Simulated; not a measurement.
# Sr2AgO2Cl2, PBE: a self-consistent calculation at fixed positions

Program: an electronic-structure code (development build), plane waves with its own PAW datasets. The cell is a crystal's, with a point defect. It was generated, and needn't be a real material.

## Input

Lengths are in Å, energies in eV and positions fractional. Keys for the starting density, mixing and convergence are left out.

```yaml
crystal:
  lattice:
    - [0.003054, 4.155031, 0.009265]
    - [4.070007, 0.003054, 0.089351]
    - [1.860998, 2.06084, -8.037565]
  atoms:
    - { symbol: Sr, position: [0.397122, 0.396228, 0.221711] }
    - { symbol: Sr, position: [0.588523, 0.492921, 0.781387] }
    - { symbol: Ag, position: [0.999257, 0.961, 0.973578] }
    - { symbol: O, position: [0.444233, 0.988602, 0.023123] }
    - { symbol: O, position: [0.024321, 0.464832, 0.987176] }
    - { symbol: Cl, position: [0.141674, 0.166555, 0.643447] }
    - { symbol: Cl, position: [0.860599, 0.819632, 0.333941] }
kpoints:
  mp_grid: { grid: [5, 5, 3], shift: [0.0, 0.5, 0.5] }
magnetization:
  spin_polarized: false
scf:
  occupations: { method: fermi_dirac }
  lower_state_search: "off"
hamiltonian:
  pseudopotentials: { kind: paw }
  xc: pbe
basis:
  ecutwfc: 420
```

## Result

- Free energy: -17980.3591 eV per cell, -2568.6227 eV per atom (its zero depends on the PAW datasets)
- Energy extrapolated to zero smearing: -17980.3514 eV per cell
- Valence electrons: 65
- k-points at the start of the run: 38
- Spin: not polarised

Electrons near each atom are the smooth valence density's integral over a sphere (radii in Å: Sr 1.40, Ag 1.40, O 0.95, Cl 1.28). The spheres may overlap, only waves up to 11 Å⁻¹ are summed, and the values aren't ionic charges.

| Atom | Electrons |
|---|---|
| Sr 1 | 8.02 |
| Sr 2 | 8.07 |
| Ag 3 | 18.49 |
| O 4 | 5.63 |
| O 5 | 5.65 |
| Cl 6 | 6.28 |
| Cl 7 | 6.26 |

Long-wave Fourier components of the smooth valence density, as its integral over the cell times exp(-iG·r), in electrons:

| h k l | d, Å | Re | Im |
|---|---|---|---|
| 0 0 1 | 8.081 | 25.2 | 1.98 |
| 0 0 2 | 4.040 | 9.30 | 3.95 |
| 1 0 0 | 4.029 | 11.2 | -3.03 |
| 1 0 1 | 4.020 | 8.70 | 0.98 |
| 0 1 0 | 3.986 | 7.91 | -0.98 |
| 0 1 1 | 3.904 | 12.8 | 2.50 |
| 0 1 -1 | 3.316 | 6.33 | 2.06 |
| 1 0 -1 | 3.297 | 9.73 | -4.74 |
| 1 0 2 | 3.283 | 10.7 | 3.37 |
| 0 1 2 | 3.180 | 11.0 | 5.48 |
| 1 1 1 | 2.908 | 16.6 | 6.84 |
| 1 -1 0 | 2.905 | 18.3 | -5.40 |
| 1 1 0 | 2.767 | 5.65 | 2.81 |
| 1 -1 1 | 2.758 | 2.70 | -1.48 |

This state isn't known to be the ground state.
